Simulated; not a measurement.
# Y2Ge2K2S8, PBE: a self-consistent calculation at fixed positions

Program: an electronic-structure code (development build), plane waves with its own PAW datasets. The cell matches entry 1563693 of the Crystallography Open Database, at 0.971 times its volume per atom.

## Input

Lengths are in Å, energies in eV and positions fractional. Keys for the starting density, mixing and convergence are left out.

```yaml
crystal:
  lattice:
    - [6.365808, 0.0, 0.0]
    - [0.0, 6.576747, 0.0]
    - [-2.645415, 0.0, 8.108027]
  atoms:
    - { symbol: "Y", position: [0.23042, 0.48217, 0.55148] }
    - { symbol: "Y", position: [0.76958, 0.98217, 0.44852] }
    - { symbol: Ge, position: [0.77893, 0.51702, 0.67611] }
    - { symbol: Ge, position: [0.22107, 0.01702, 0.32389] }
    - { symbol: K, position: [0.26569, 0.5009, 0.06317] }
    - { symbol: K, position: [0.73431, 0.0009, 0.93683] }
    - { symbol: S, position: [0.5771, 0.5186, 0.83662] }
    - { symbol: S, position: [0.4229, 0.0186, 0.16338] }
    - { symbol: S, position: [0.0282, 0.75584, 0.7201] }
    - { symbol: S, position: [0.9718, 0.25584, 0.2799] }
    - { symbol: S, position: [0.9861, 0.24658, 0.70269] }
    - { symbol: S, position: [0.0139, 0.74658, 0.29731] }
    - { symbol: S, position: [0.56673, 0.5804, 0.42636] }
    - { symbol: S, position: [0.43327, 0.0804, 0.57364] }
kpoints:
  mp_grid: { grid: [3, 3, 3], shift: [0.5, 0.0, 0.5] }
magnetization:
  spin_polarized: false
scf:
  occupations: { method: fermi_dirac }
  lower_state_search: "off"
hamiltonian:
  pseudopotentials: { kind: paw }
  xc: pbe
total_charge: -1
basis:
  ecutwfc: 420
```

## Result

- Free energy: -26588.7363 eV per cell, -1899.1954 eV per atom (its zero depends on the PAW datasets)
- Energy extrapolated to zero smearing: -26588.6780 eV per cell
- Valence electrons: 117
- k-points at the start of the run: 10
- Spin: not polarised

Electrons near each atom are the smooth valence density's integral over a sphere (radii in Å: Y 1.40, Ge 1.40, K 1.40, S 1.32). The spheres may overlap, only waves up to 11 Å⁻¹ are summed, and the values aren't ionic charges.

| Atom | Electrons |
|---|---|
| Y 1 | 8.89 |
| Y 2 | 8.89 |
| Ge 3 | 13.69 |
| Ge 4 | 13.69 |
| K 5 | 7.84 |
| K 6 | 7.84 |
| S 7 | 5.47 |
| S 8 | 5.47 |
| S 9 | 5.48 |
| S 10 | 5.48 |
| S 11 | 5.49 |
| S 12 | 5.49 |
| S 13 | 5.48 |
| S 14 | 5.48 |

Long-wave Fourier components of the smooth valence density, as its integral over the cell times exp(-iG·r), in electrons:

| h k l | d, Å | Re | Im |
|---|---|---|---|
| 0 0 1 | 8.108 | -24.4 | 0.00 |
| 1 0 0 | 6.052 | 6.96 | 0.00 |
| 1 0 -1 | 5.786 | 16.6 | 0.00 |
| 0 1 1 | 5.108 | -0.86 | -24.6 |
| 0 1 -1 | 5.108 | 0.86 | 24.6 |
| 1 1 0 | 4.453 | -3.88 | -1.55 |
| 1 -1 0 | 4.453 | 3.88 | -1.55 |
| 1 1 -1 | 4.344 | 4.75 | 9.71 |
| 1 -1 -1 | 4.344 | -4.75 | 9.71 |
| 1 0 1 | 4.258 | -26.8 | 0.00 |
| 0 0 2 | 4.054 | -6.14 | 0.00 |
| 1 0 -2 | 3.988 | -10.9 | 0.00 |
| 1 1 1 | 3.574 | 1.89 | 7.39 |
| 1 -1 1 | 3.574 | -1.89 | 7.39 |

This state isn't known to be the ground state.
